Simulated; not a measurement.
# Ni3Hf, a composed functional: a self-consistent calculation at fixed positions

Program: an electronic-structure code (development build), plane waves with its own PAW datasets. The cell is a known structure type with other elements put in, at an estimated volume. It was generated, and needn't be a real material.

## Input

Lengths are in Å, energies in eV and positions fractional. Keys for the starting density, mixing and convergence are left out.

```yaml
crystal:
  lattice:
    - [3.763416, 0.0, 0.0]
    - [0.0, 3.763416, 0.0]
    - [0.0, 0.0, 3.763416]
  atoms:
    - { symbol: Ni, position: [0.0, 0.5, 0.5] }
    - { symbol: Ni, position: [0.5, 0.0, 0.5] }
    - { symbol: Ni, position: [0.5, 0.5, 0.0] }
    - { symbol: Hf, position: [0.0, 0.0, 0.0] }
kpoints:
  mp_grid: { grid: [5, 5, 5], shift: [0.0, 0.0, 0.0] }
magnetization:
  spin_polarized: false
scf:
  occupations: { method: fermi_dirac }
  lower_state_search: "off"
hamiltonian:
  pseudopotentials: { kind: paw }
  xc: { exchange: { slater: 0.72, pbe: 0.28 }, correlation: pbe }
basis:
  ecutwfc: 420
```

## Result

- Free energy: -32797.1804 eV per cell, -8199.2951 eV per atom (its zero depends on the PAW datasets)
- Energy extrapolated to zero smearing: -32797.1710 eV per cell
- Valence electrons: 80
- k-points at the start of the run: 10
- Spin: not polarised

Electrons near each atom are the smooth valence density's integral over a sphere (radii in Å: Ni 1.38, Hf 1.40). The spheres may overlap, only waves up to 11 Å⁻¹ are summed, and the values aren't ionic charges.

| Atom | Electrons |
|---|---|
| Ni 1 | 17.84 |
| Ni 2 | 17.84 |
| Ni 3 | 17.84 |
| Hf 4 | 24.24 |

Long-wave Fourier components of the smooth valence density, as the integral over the cell of the density times exp(-iG·r), in electrons:

| h k l | d, Å | Re | Im |
|---|---|---|---|
| 0 0 1 | 3.763 | 4.81 | 0.00 |
| 0 1 0 | 3.763 | 4.81 | 0.00 |
| 1 0 0 | 3.763 | 4.81 | 0.00 |
| 0 1 1 | 2.661 | 3.19 | 0.00 |
| 0 1 -1 | 2.661 | 3.19 | 0.00 |
| 1 0 1 | 2.661 | 3.19 | 0.00 |
| 1 0 -1 | 2.661 | 3.19 | 0.00 |
| 1 1 0 | 2.661 | 3.19 | 0.00 |
| 1 -1 0 | 2.661 | 3.19 | 0.00 |
| 1 1 1 | 2.173 | 46.6 | 0.00 |
| 1 1 -1 | 2.173 | 46.6 | 0.00 |
| 1 -1 1 | 2.173 | 46.6 | 0.00 |
| 1 -1 -1 | 2.173 | 46.6 | 0.00 |
| 0 0 2 | 1.882 | 40.9 | 0.00 |

This state isn't known to be the ground state. Spin polarisation was switched off, and a magnetic state may lie much lower.
